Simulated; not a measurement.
# Ge6Mn6Yb3, a composed functional: a self-consistent calculation at fixed positions

Program: an electronic-structure code (development build), plane waves with its own PAW datasets. The cell is a slab in vacuum. It was generated, and needn't be a real material.

## Input

Lengths are in Å, energies in eV and positions fractional. Keys for the starting density, mixing and convergence are left out.

```yaml
crystal:
  lattice:
    - [8.227135, 0.0, 0.0]
    - [0.847076, -3.929793, 0.0]
    - [0.0, 0.0, 20.349247]
  atoms:
    - { symbol: Ge, position: [0.464955, 0.276813, 0.074185] }
    - { symbol: Ge, position: [0.877908, 0.098363, 0.204285] }
    - { symbol: Ge, position: [0.220335, 0.939045, 0.348399] }
    - { symbol: Ge, position: [0.912609, 0.576048, 0.039317] }
    - { symbol: Ge, position: [0.269142, 0.417195, 0.172745] }
    - { symbol: Ge, position: [0.632579, 0.221473, 0.316965] }
    - { symbol: Mn, position: [0.76706, 0.129593, 0.091691] }
    - { symbol: Mn, position: [0.160096, 0.941784, 0.232467] }
    - { symbol: Mn, position: [0.542354, 0.781616, 0.359118] }
    - { symbol: Mn, position: [0.614911, 0.688027, 0.03181] }
    - { symbol: Mn, position: [0.975151, 0.502856, 0.159619] }
    - { symbol: Mn, position: [0.341222, 0.304731, 0.293093] }
    - { symbol: Yb, position: [0.18162, 0.95387, 0.070064] }
    - { symbol: Yb, position: [0.560406, 0.715619, 0.204655] }
    - { symbol: Yb, position: [0.929682, 0.590835, 0.323812] }
kpoints:
  mp_grid: { grid: [3, 5, 1], shift: [0.5, 0.5, 0.0] }
magnetization:
  spin_polarized: false
scf:
  occupations: { method: gaussian, width: 0.224 }
  lower_state_search: "off"
hamiltonian:
  pseudopotentials: { kind: paw }
  xc:
    exchange: { pbe: { weight: 1.0, kappa: 1.026, mu: 0.1556 } }
    correlation: lda
basis:
  ecutwfc: 420
```

## Result

- Free energy: -90602.4269 eV per cell, -6040.1618 eV per atom (its zero depends on the PAW datasets)
- Energy extrapolated to zero smearing: -90602.0067 eV per cell
- Valence electrons: 246
- k-points at the start of the run: 8
- Spin: not polarised

Electrons near each atom are the smooth valence density's integral over a sphere (radii in Å: Ge 1.40, Mn 1.40, Yb 1.40). The spheres may overlap, only waves up to 11 Å⁻¹ are summed, and the values aren't ionic charges.

| Atom | Electrons |
|---|---|
| Ge 1 | 13.16 |
| Ge 2 | 13.43 |
| Ge 3 | 13.13 |
| Ge 4 | 13.08 |
| Ge 5 | 13.32 |
| Ge 6 | 13.32 |
| Mn 7 | 14.55 |
| Mn 8 | 14.69 |
| Mn 9 | 14.50 |
| Mn 10 | 14.38 |
| Mn 11 | 14.84 |
| Mn 12 | 14.67 |
| Yb 13 | 22.06 |
| Yb 14 | 22.01 |
| Yb 15 | 22.03 |

Long-wave Fourier components of the smooth valence density, as its integral over the cell times exp(-iG·r), in electrons:

| h k l | d, Å | Re | Im |
|---|---|---|---|
| 0 0 1 | 20.349 | 63.3 | -177 |
| 0 0 2 | 10.175 | -47.3 | -38.1 |
| 1 0 0 | 8.042 | -0.23 | -0.13 |
| 1 0 1 | 7.479 | 1.75 | 4.79 |
| 1 0 -1 | 7.479 | 12.4 | 6.22 |
| 0 0 3 | 6.783 | 37.4 | -21.2 |
| 1 0 2 | 6.309 | -1.86 | -1.18 |
| 1 0 -2 | 6.309 | -1.24 | 22.0 |
| 1 0 3 | 5.185 | -5.82 | 6.71 |
| 1 0 -3 | 5.185 | -14.6 | 7.27 |
| 0 0 4 | 5.087 | -10.4 | -60.4 |
| 1 0 4 | 4.299 | -2.01 | 4.77 |
| 1 0 -4 | 4.299 | -5.33 | -0.43 |
| 0 0 5 | 4.070 | -6.25 | -3.19 |

This state isn't known to be the ground state.
